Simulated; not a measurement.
# ThH2, PBE: a self-consistent calculation at fixed positions

Program: an electronic-structure code (development build), plane waves with its own PAW datasets. The cell is strained, with displaced atoms. It was generated, and needn't be a real material.

## Input

Lengths are in Å, energies in eV and positions fractional. Keys for the starting density, mixing and convergence are left out.

```yaml
crystal:
  lattice:
    - [-2.075755, 2.080963, 2.5464]
    - [2.085471, -2.082758, 2.555783]
    - [2.061242, 2.068245, -2.547863]
  atoms:
    - { symbol: Th, position: [0.042773, 0.024396, 0.01492] }
    - { symbol: H, position: [0.729231, 0.231019, 0.490202] }
    - { symbol: H, position: [0.212105, 0.752747, 0.487938] }
kpoints:
  mp_grid: { grid: [6, 6, 6], shift: [0.5, 0.0, 0.0] }
magnetization:
  spin_polarized: false
scf:
  occupations: { method: fermi_dirac }
  lower_state_search: "off"
hamiltonian:
  pseudopotentials: { kind: paw }
  xc: pbe
basis:
  ecutwfc: 420
```

## Result

- Free energy: -13266.6617 eV per cell, -4422.2206 eV per atom (its zero depends on the PAW datasets)
- Energy extrapolated to zero smearing: -13266.6402 eV per cell
- Valence electrons: 14
- k-points at the start of the run: 108
- Spin: not polarised

Electrons near each atom are the smooth valence density's integral over a sphere (radii in Å: Th 1.40, H 0.66). The spheres may overlap, only waves up to 11 Å⁻¹ are summed, and the values aren't ionic charges.

| Atom | Electrons |
|---|---|
| Th 1 | 8.49 |
| H 2 | 0.68 |
| H 3 | 0.68 |

Long-wave Fourier components of the smooth valence density, as its integral over the cell times exp(-iG·r), in electrons:

| h k l | d, Å | Re | Im |
|---|---|---|---|
| 0 1 0 | 3.224 | 4.33 | -0.64 |
| 0 1 -1 | 3.220 | 4.13 | -0.24 |
| 1 0 0 | 3.218 | 4.17 | -1.12 |
| 1 0 -1 | 3.212 | 4.09 | -0.74 |
| 1 -1 0 | 2.943 | 2.26 | -0.63 |
| 0 0 1 | 2.923 | 2.20 | -0.44 |
| 1 1 -1 | 2.551 | 1.27 | -1.10 |
| 1 -1 1 | 2.075 | 2.21 | -0.04 |
| 1 -1 -1 | 2.073 | 2.25 | 0.04 |
| 0 2 -1 | 1.931 | 1.76 | -0.17 |
| 2 0 -1 | 1.925 | 1.64 | -0.10 |
| 1 1 0 | 1.924 | 1.67 | -0.15 |
| 1 1 -2 | 1.920 | 1.73 | -0.12 |
| 1 -2 0 | 1.750 | 0.26 | -0.01 |

This state isn't known to be the ground state.
